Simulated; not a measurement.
# Ga8Ba2, PBE: a self-consistent calculation at fixed positions

Program: an electronic-structure code (development build), plane waves with its own PAW datasets. The cell is a slab in vacuum. It was generated, and needn't be a real material.

## Input

Lengths are in Å, energies in eV and positions fractional. Keys for the starting density, mixing and convergence are left out.

```yaml
crystal:
  lattice:
    - [6.396849, 0.0, 0.0]
    - [-1.678744, 4.268392, 0.0]
    - [0.0, 0.0, 20.785312]
  atoms:
    - { symbol: Ga, position: [0.775124, 0.411648, 0.197523] }
    - { symbol: Ga, position: [0.087963, 0.543908, 0.381389] }
    - { symbol: Ga, position: [0.640658, 0.858595, 0.081434] }
    - { symbol: Ga, position: [0.928435, 0.936689, 0.302542] }
    - { symbol: Ga, position: [0.240226, 0.605001, 0.004043] }
    - { symbol: Ga, position: [0.591926, 0.775438, 0.212847] }
    - { symbol: Ga, position: [0.838486, 0.431904, 0.073757] }
    - { symbol: Ga, position: [0.147435, 0.613847, 0.254178] }
    - { symbol: Ba, position: [0.227562, 0.13604, 0.130235] }
    - { symbol: Ba, position: [0.504506, 0.29259, 0.341202] }
kpoints:
  mp_grid: { grid: [3, 4, 1], shift: [0.5, 0.5, 0.0] }
magnetization:
  spin_polarized: false
scf:
  occupations: { method: fermi_dirac }
  lower_state_search: "off"
hamiltonian:
  pseudopotentials: { kind: paw }
  xc: pbe
basis:
  ecutwfc: 420
```

## Result

- Free energy: -42164.1044 eV per cell, -4216.4104 eV per atom (its zero depends on the PAW datasets)
- Energy extrapolated to zero smearing: -42164.0053 eV per cell
- Valence electrons: 124
- k-points at the start of the run: 6
- Spin: not polarised

Electrons near each atom are the smooth valence density's integral over a sphere (radii in Å: Ga 1.40, Ba 1.40). The spheres may overlap, only waves up to 11 Å⁻¹ are summed, and the values aren't ionic charges.

| Atom | Electrons |
|---|---|
| Ga 1 | 12.09 |
| Ga 2 | 11.75 |
| Ga 3 | 11.92 |
| Ga 4 | 11.89 |
| Ga 5 | 11.61 |
| Ga 6 | 12.02 |
| Ga 7 | 11.99 |
| Ga 8 | 12.02 |
| Ba 9 | 7.37 |
| Ba 10 | 7.37 |

Long-wave Fourier components of the smooth valence density, as the integral over the cell of the density times exp(-iG·r), in electrons:

| h k l | d, Å | Re | Im |
|---|---|---|---|
| 0 0 1 | 20.785 | 30.2 | -86.1 |
| 0 0 2 | 10.393 | -20.3 | -14.6 |
| 0 0 3 | 6.928 | 16.8 | -5.87 |
| 1 0 0 | 5.953 | 12.8 | 7.83 |
| 1 0 1 | 5.723 | 3.51 | -1.23 |
| 1 0 -1 | 5.723 | -20.1 | 18.2 |
| 0 0 4 | 5.196 | 4.32 | -16.6 |
| 1 0 2 | 5.166 | 17.1 | 3.67 |
| 1 0 -2 | 5.166 | -24.5 | -23.9 |
| 1 0 3 | 4.515 | 17.8 | -17.0 |
| 1 0 -3 | 4.515 | 9.64 | -17.0 |
| 1 -1 0 | 4.292 | -20.4 | 11.6 |
| 0 1 0 | 4.268 | -25.0 | 19.8 |
| 1 -1 1 | 4.203 | -4.86 | 18.1 |

This state isn't known to be the ground state.
